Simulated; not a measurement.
# Sn8Pd2, PBE: a self-consistent calculation at fixed positions

Program: an electronic-structure code (development build), plane waves with its own PAW datasets. The cell is strained, with displaced atoms. It was generated, and needn't be a real material.

## Input

Lengths are in Å, energies in eV and positions fractional. Keys for the starting density, mixing and convergence are left out.

```yaml
crystal:
  lattice:
    - [6.36179, 0.157619, -0.03597]
    - [3.040871, -5.852956, -0.059922]
    - [0.035674, -0.046818, -6.784554]
  atoms:
    - { symbol: Sn, position: [0.462588, 0.743807, 0.921222] }
    - { symbol: Sn, position: [0.048229, 0.244866, 0.914347] }
    - { symbol: Sn, position: [0.718899, 0.25018, 0.57314] }
    - { symbol: Sn, position: [0.801818, 0.755845, 0.583712] }
    - { symbol: Sn, position: [0.54542, 0.24631, 0.08364] }
    - { symbol: Sn, position: [0.954396, 0.739591, 0.079915] }
    - { symbol: Sn, position: [0.285642, 0.759975, 0.414989] }
    - { symbol: Sn, position: [0.20407, 0.247951, 0.419933] }
    - { symbol: Pd, position: [0.246429, 0.496895, 0.747985] }
    - { symbol: Pd, position: [0.739093, 0.501086, 0.250469] }
kpoints:
  mp_grid: { grid: [3, 3, 3], shift: [0.0, 0.0, 0.0] }
magnetization:
  spin_polarized: false
scf:
  occupations: { method: fermi_dirac }
  lower_state_search: "off"
hamiltonian:
  pseudopotentials: { kind: paw }
  xc: pbe
basis:
  ecutwfc: 420
```

## Result

- Free energy: -62141.4743 eV per cell, -6214.1474 eV per atom (its zero depends on the PAW datasets)
- Energy extrapolated to zero smearing: -62141.3932 eV per cell
- Valence electrons: 148
- k-points at the start of the run: 14
- Spin: not polarised

Electrons near each atom are the smooth valence density's integral over a sphere (radii in Å: Sn 1.40, Pd 1.40). The spheres may overlap, only waves up to 11 Å⁻¹ are summed, and the values aren't ionic charges.

| Atom | Electrons |
|---|---|
| Sn 1 | 12.15 |
| Sn 2 | 12.15 |
| Sn 3 | 12.16 |
| Sn 4 | 12.15 |
| Sn 5 | 12.15 |
| Sn 6 | 12.16 |
| Sn 7 | 12.15 |
| Sn 8 | 12.16 |
| Pd 9 | 17.32 |
| Pd 10 | 17.35 |

Long-wave Fourier components of the smooth valence density, as its integral over the cell times exp(-iG·r), in electrons:

| h k l | d, Å | Re | Im |
|---|---|---|---|
| 0 0 1 | 6.784 | -0.47 | -0.50 |
| 0 1 0 | 5.926 | -31.2 | -0.26 |
| 1 0 0 | 5.718 | 1.26 | 0.29 |
| 1 1 0 | 5.492 | -0.06 | -0.60 |
| 0 1 1 | 4.495 | -1.02 | 0.84 |
| 0 1 -1 | 4.431 | -1.45 | 0.87 |
| 1 0 1 | 4.379 | 13.1 | 2.60 |
| 1 0 -1 | 4.365 | -17.0 | -2.09 |
| 1 1 1 | 4.303 | -16.3 | -1.92 |
| 1 1 -1 | 4.234 | 13.5 | 1.79 |
| 1 -1 0 | 3.431 | 0.96 | -0.42 |
| 0 0 2 | 3.392 | 11.9 | 0.31 |
| 1 2 0 | 3.285 | -1.02 | -0.96 |
| 2 1 0 | 3.178 | -11.5 | 3.18 |

This state isn't known to be the ground state.
